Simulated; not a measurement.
# Sr3MgNb2O9, PBE: a self-consistent calculation at fixed positions

Program: an electronic-structure code (development build), plane waves with its own PAW datasets. The cell is a known structure type with other elements put in, then strained and with its atoms displaced. It was generated, and needn't be a real material.

## Input

Lengths are in Å, energies in eV and positions fractional. Keys for the starting density, mixing and convergence are left out.

```yaml
crystal:
  lattice:
    - [5.790788, 0.013565, 0.054709]
    - [-2.883646, 4.925302, -0.043379]
    - [0.067139, -0.022707, 6.994844]
  atoms:
    - { symbol: Sr, position: [0.326637, 0.668602, 0.667212] }
    - { symbol: Sr, position: [0.669204, 0.338943, 0.340717] }
    - { symbol: Sr, position: [0.99913, 0.98603, 0.00386] }
    - { symbol: Mg, position: [0.98825, 0.011167, 0.497271] }
    - { symbol: Nb, position: [0.352057, 0.684222, 0.181153] }
    - { symbol: Nb, position: [0.662949, 0.320101, 0.824317] }
    - { symbol: O, position: [0.509799, 0.022486, 0.004204] }
    - { symbol: O, position: [0.988556, 0.499853, 0.995695] }
    - { symbol: O, position: [0.494834, 0.507547, 0.011891] }
    - { symbol: O, position: [0.171009, 0.343546, 0.325982] }
    - { symbol: O, position: [0.667382, 0.825355, 0.332314] }
    - { symbol: O, position: [0.159366, 0.828114, 0.319299] }
    - { symbol: O, position: [0.321543, 0.156796, 0.663221] }
    - { symbol: O, position: [0.833522, 0.672656, 0.674802] }
    - { symbol: O, position: [0.850113, 0.173632, 0.674298] }
kpoints:
  mp_grid: { grid: [4, 4, 3], shift: [0.0, 0.5, 0.0] }
magnetization:
  spin_polarized: false
scf:
  occupations: { method: fermi_dirac }
  lower_state_search: "off"
hamiltonian:
  pseudopotentials: { kind: paw }
  xc: pbe
basis:
  ecutwfc: 420
```

## Result

- Free energy: -26788.6957 eV per cell, -1785.9130 eV per atom (its zero depends on the PAW datasets)
- Energy extrapolated to zero smearing: -26788.6957 eV per cell
- Valence electrons: 120
- k-points at the start of the run: 24
- Spin: not polarised

Electrons near each atom are the smooth valence density's integral over a sphere (radii in Å: Sr 1.40, Mg 1.40, Nb 1.40, O 0.95). The spheres may overlap, only waves up to 11 Å⁻¹ are summed, and the values aren't ionic charges.

| Atom | Electrons |
|---|---|
| Sr 1 | 7.98 |
| Sr 2 | 7.99 |
| Sr 3 | 7.99 |
| Mg 4 | 9.98 |
| Nb 5 | 12.08 |
| Nb 6 | 11.88 |
| O 7 | 5.77 |
| O 8 | 5.69 |
| O 9 | 5.73 |
| O 10 | 5.71 |
| O 11 | 5.75 |
| O 12 | 5.72 |
| O 13 | 5.67 |
| O 14 | 5.68 |
| O 15 | 5.73 |

Long-wave Fourier components of the smooth valence density, as its integral over the cell times exp(-iG·r), in electrons:

| h k l | d, Å | Re | Im |
|---|---|---|---|
| 0 0 1 | 6.994 | 1.26 | -0.87 |
| 1 0 0 | 5.004 | -0.97 | 1.18 |
| 1 -1 0 | 4.983 | -1.23 | 0.46 |
| 0 1 0 | 4.932 | -0.28 | 0.35 |
| 1 -1 1 | 4.096 | 1.07 | -3.04 |
| 1 0 1 | 4.095 | -22.1 | 2.13 |
| 1 0 -1 | 4.044 | 0.93 | -1.34 |
| 0 1 -1 | 4.043 | -22.4 | 0.05 |
| 1 -1 -1 | 4.021 | -22.2 | -0.81 |
| 0 1 1 | 4.018 | 3.75 | 1.16 |
| 0 0 2 | 3.497 | -3.54 | -0.55 |
| 2 -1 0 | 2.895 | 19.6 | 0.08 |
| 1 -1 2 | 2.889 | 19.3 | -1.52 |
| 1 0 2 | 2.884 | -0.05 | 2.35 |

This state isn't known to be the ground state.
